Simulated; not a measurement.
# SnS2, PBE: a self-consistent calculation at fixed positions

Program: an electronic-structure code (development build), plane waves with its own PAW datasets. The cell is strained, with displaced atoms. It was generated, and needn't be a real material.

## Input

Lengths are in Å, energies in eV and positions fractional. Keys for the starting density, mixing and convergence are left out.

```yaml
crystal:
  lattice:
    - [1.791947, 3.1818, -0.002946]
    - [-1.810281, 3.192385, -0.012643]
    - [0.014905, -0.013834, 5.68316]
  atoms:
    - { symbol: Sn, position: [0.959842, 0.040204, 0.986941] }
    - { symbol: S, position: [0.371883, 0.234935, 0.759471] }
    - { symbol: S, position: [0.587602, 0.723445, 0.285755] }
kpoints:
  mp_grid: { grid: [6, 6, 3], shift: [0.0, 0.5, 0.5] }
magnetization:
  spin_polarized: false
scf:
  occupations: { method: fermi_dirac, width: 0.0999 }
  lower_state_search: "off"
hamiltonian:
  pseudopotentials: { kind: paw }
  xc: pbe
basis:
  ecutwfc: 420
```

## Result

- Free energy: -7828.5042 eV per cell, -2609.5014 eV per atom (its zero depends on the PAW datasets)
- Energy extrapolated to zero smearing: -7828.5013 eV per cell
- Valence electrons: 26
- k-points at the start of the run: 54
- Spin: not polarised

Electrons near each atom are the smooth valence density's integral over a sphere (radii in Å: Sn 1.40, S 1.32). The spheres may overlap, only waves up to 11 Å⁻¹ are summed, and the values aren't ionic charges.

| Atom | Electrons |
|---|---|
| Sn 1 | 12.37 |
| S 2 | 5.49 |
| S 3 | 5.20 |

Long-wave Fourier components of the smooth valence density, as its integral over the cell times exp(-iG·r), in electrons:

| h k l | d, Å | Re | Im |
|---|---|---|---|
| 0 0 1 | 5.683 | 10.7 | 0.96 |
| 1 1 0 | 3.187 | 5.11 | -0.85 |
| 0 1 0 | 3.144 | 7.93 | -2.14 |
| 1 0 0 | 3.128 | 3.68 | 1.50 |
| 0 0 2 | 2.841 | 3.14 | 2.55 |
| 1 1 -1 | 2.785 | 11.1 | 0.91 |
| 1 1 1 | 2.774 | 4.05 | 0.16 |
| 0 1 -1 | 2.759 | 2.85 | -3.68 |
| 1 0 1 | 2.743 | 10.1 | 2.37 |
| 0 1 1 | 2.743 | 11.8 | -1.32 |
| 1 0 -1 | 2.738 | 4.87 | 0.63 |
| 1 1 -2 | 2.126 | 6.57 | -0.48 |
| 1 1 2 | 2.116 | 6.98 | 0.86 |
| 0 1 -2 | 2.115 | 5.33 | -2.18 |

This state isn't known to be the ground state.
